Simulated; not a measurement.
# Si2Zr2Au2Mn2Zn6, PBE: a self-consistent calculation at fixed positions

Program: an electronic-structure code (development build), plane waves with its own PAW datasets. The cell is a stack of two films. It was generated, and needn't be a real material.

## Input

Lengths are in Å, energies in eV and positions fractional. Keys for the starting density, mixing and convergence are left out.

```yaml
crystal:
  lattice:
    - [3.72213, -0.006088, -0.002795]
    - [0.006088, -3.723814, 0.001427]
    - [-0.012452, -0.006357, 16.603678]
  atoms:
    - { symbol: Si, position: [0.08159, 0.422824, 0.063073] }
    - { symbol: Si, position: [0.604707, 0.913456, 0.05353] }
    - { symbol: Zr, position: [0.637168, 0.413504, 0.165883] }
    - { symbol: Zr, position: [0.06688, 0.871182, 0.371085] }
    - { symbol: Au, position: [0.621957, 0.387888, 0.32629] }
    - { symbol: Au, position: [0.137153, 0.892726, 0.227854] }
    - { symbol: Mn, position: [0.358944, 0.986217, 0.659986] }
    - { symbol: Mn, position: [0.307681, 0.970028, 0.92083] }
    - { symbol: Zn, position: [0.874079, 0.555649, 0.656225] }
    - { symbol: Zn, position: [0.850161, 0.487135, 0.91406] }
    - { symbol: Zn, position: [0.87255, 0.954441, 0.5269] }
    - { symbol: Zn, position: [0.866225, 0.9849, 0.787487] }
    - { symbol: Zn, position: [0.336592, 0.488306, 0.523513] }
    - { symbol: Zn, position: [0.340359, 0.504348, 0.786837] }
kpoints:
  mp_grid: { grid: [5, 5, 1], shift: [0.0, 0.0, 0.5] }
magnetization:
  spin_polarized: false
scf:
  occupations: { method: fermi_dirac }
  lower_state_search: "off"
hamiltonian:
  pseudopotentials: { kind: paw }
  xc: pbe
basis:
  ecutwfc: 420
```

## Result

- Free energy: -63646.9960 eV per cell, -4546.2140 eV per atom (its zero depends on the PAW datasets)
- Energy extrapolated to zero smearing: -63646.8089 eV per cell
- Valence electrons: 172
- k-points at the start of the run: 13
- Spin: not polarised

Electrons near each atom are the smooth valence density's integral over a sphere (radii in Å: Si 1.40, Zr 1.40, Au 1.40, Mn 1.40, Zn 1.40). The spheres may overlap, only waves up to 11 Å⁻¹ are summed, and the values aren't ionic charges.

| Atom | Electrons |
|---|---|
| Si 1 | 3.56 |
| Si 2 | 3.49 |
| Zr 3 | 10.47 |
| Zr 4 | 10.30 |
| Au 5 | 18.14 |
| Au 6 | 18.16 |
| Mn 7 | 14.26 |
| Mn 8 | 14.31 |
| Zn 9 | 11.43 |
| Zn 10 | 11.37 |
| Zn 11 | 11.38 |
| Zn 12 | 11.34 |
| Zn 13 | 11.22 |
| Zn 14 | 11.32 |

Long-wave Fourier components of the smooth valence density, as its integral over the cell times exp(-iG·r), in electrons:

| h k l | d, Å | Re | Im |
|---|---|---|---|
| 0 0 1 | 16.604 | -10.2 | 5.87 |
| 0 0 2 | 8.302 | -24.0 | 8.13 |
| 0 0 3 | 5.535 | 1.27 | 26.9 |
| 0 0 4 | 4.151 | -2.11 | 4.42 |
| 0 1 0 | 3.724 | 3.50 | 10.1 |
| 1 0 0 | 3.722 | 4.51 | -5.97 |
| 0 1 1 | 3.634 | -3.76 | 0.94 |
| 1 0 -1 | 3.633 | -6.34 | -2.29 |
| 0 1 -1 | 3.633 | 5.26 | -6.75 |
| 1 0 1 | 3.631 | 4.09 | -0.82 |
| 0 1 2 | 3.399 | 2.34 | -3.50 |
| 1 0 -2 | 3.398 | 2.46 | -1.04 |
| 0 1 -2 | 3.397 | -5.37 | 0.71 |
| 1 0 2 | 3.394 | -1.63 | 2.31 |

This state isn't known to be the ground state.
